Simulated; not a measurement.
# Rh4As12, r2SCAN +U: a self-consistent calculation at fixed positions

Program: an electronic-structure code (development build), plane waves with its own PAW datasets. The cell is a slab in vacuum. It was generated, and needn't be a real material.

## Input

Lengths are in Å, energies in eV and positions fractional. Keys for the starting density, mixing and convergence are left out.

```yaml
crystal:
  lattice:
    - [7.200296, 0.0, 0.0]
    - [-2.504829, 6.813689, 0.0]
    - [0.0, 0.0, 16.809768]
  atoms:
    - { symbol: Rh, position: [0.207463, 0.214919, 0.207798] }
    - { symbol: Rh, position: [0.706568, 0.703742, 0.20275] }
    - { symbol: Rh, position: [0.469103, 0.973324, 0.025343] }
    - { symbol: Rh, position: [0.949159, 0.470359, 0.0307] }
    - { symbol: As, position: [0.252802, 0.929752, 0.154361] }
    - { symbol: As, position: [0.447206, 0.803633, 0.260031] }
    - { symbol: As, position: [0.150855, 0.482549, 0.248308] }
    - { symbol: As, position: [0.972737, 0.650972, 0.13908] }
    - { symbol: As, position: [0.252171, 0.398327, 0.063264] }
    - { symbol: As, position: [0.561384, 0.68927, 0.068675] }
    - { symbol: As, position: [0.175464, 0.021097, 0.322196] }
    - { symbol: As, position: [0.872354, 0.735912, 0.314257] }
    - { symbol: As, position: [0.850201, 0.017302, 0.203006] }
    - { symbol: As, position: [0.702546, 0.204113, 0.304293] }
    - { symbol: As, position: [0.558533, 0.345795, 0.197081] }
    - { symbol: As, position: [0.729879, 0.213576, 0.102363] }
kpoints:
  mp_grid: { grid: [3, 3, 1], shift: [0.0, 0.5, 0.0] }
magnetization:
  spin_polarized: false
scf:
  occupations: { method: fermi_dirac }
  lower_state_search: "off"
hamiltonian:
  pseudopotentials: { kind: paw }
  xc: r2scan
  hubbard:
    projectors: all-electron-ortho-atomic
    sites: [{ species: Rh, l: d, u_eff: 3.83 }]
basis:
  ecutwfc: 500
```

## Result

- Free energy: -84021.6384 eV per cell, -5251.3524 eV per atom (its zero depends on the PAW datasets)
- Energy extrapolated to zero smearing: -84021.4999 eV per cell
- Valence electrons: 248
- k-points at the start of the run: 5
- Spin: not polarised

Electrons near each atom are the smooth valence density's integral over a sphere (radii in Å: Rh 1.40, As 1.40). The spheres may overlap, only waves up to 11 Å⁻¹ are summed, and the values aren't ionic charges.

| Atom | Electrons |
|---|---|
| Rh 1 | 16.91 |
| Rh 2 | 17.24 |
| Rh 3 | 16.16 |
| Rh 4 | 16.49 |
| As 5 | 14.21 |
| As 6 | 14.00 |
| As 7 | 14.09 |
| As 8 | 14.50 |
| As 9 | 13.91 |
| As 10 | 14.00 |
| As 11 | 14.00 |
| As 12 | 14.20 |
| As 13 | 14.47 |
| As 14 | 13.83 |
| As 15 | 14.34 |
| As 16 | 14.28 |

Eigenvalues of the Hubbard occupation matrices (for one spin):

- Rh 1 4d: 0.69 0.73 0.91 0.93 0.95
- Rh 2 4d: 0.71 0.73 0.92 0.93 0.94
- Rh 3 4d: 0.67 0.72 0.96 0.96 0.97
- Rh 4 4d: 0.69 0.76 0.93 0.94 0.95

Long-wave Fourier components of the smooth valence density, as the integral over the cell of the density times exp(-iG·r), in electrons:

| h k l | d, Å | Re | Im |
|---|---|---|---|
| 0 0 1 | 16.810 | 89.9 | -181 |
| 0 0 2 | 8.405 | -61.8 | -74.2 |
| 0 1 0 | 6.814 | 3.41 | 4.96 |
| 1 0 0 | 6.758 | 0.05 | 6.63 |
| 0 1 1 | 6.315 | -11.5 | -10.5 |
| 0 1 -1 | 6.315 | -21.0 | 8.09 |
| 1 0 1 | 6.270 | -5.45 | -4.25 |
| 1 0 -1 | 6.270 | -16.9 | 6.25 |
| 1 -1 0 | 5.929 | -9.48 | -4.82 |
| 0 0 3 | 5.603 | 0.32 | 13.5 |
| 1 -1 1 | 5.591 | -29.7 | 0.48 |
| 1 -1 -1 | 5.591 | -12.8 | 20.1 |
| 0 1 2 | 5.293 | -19.3 | 12.3 |
| 0 1 -2 | 5.293 | -15.9 | -20.0 |

This state isn't known to be the ground state.
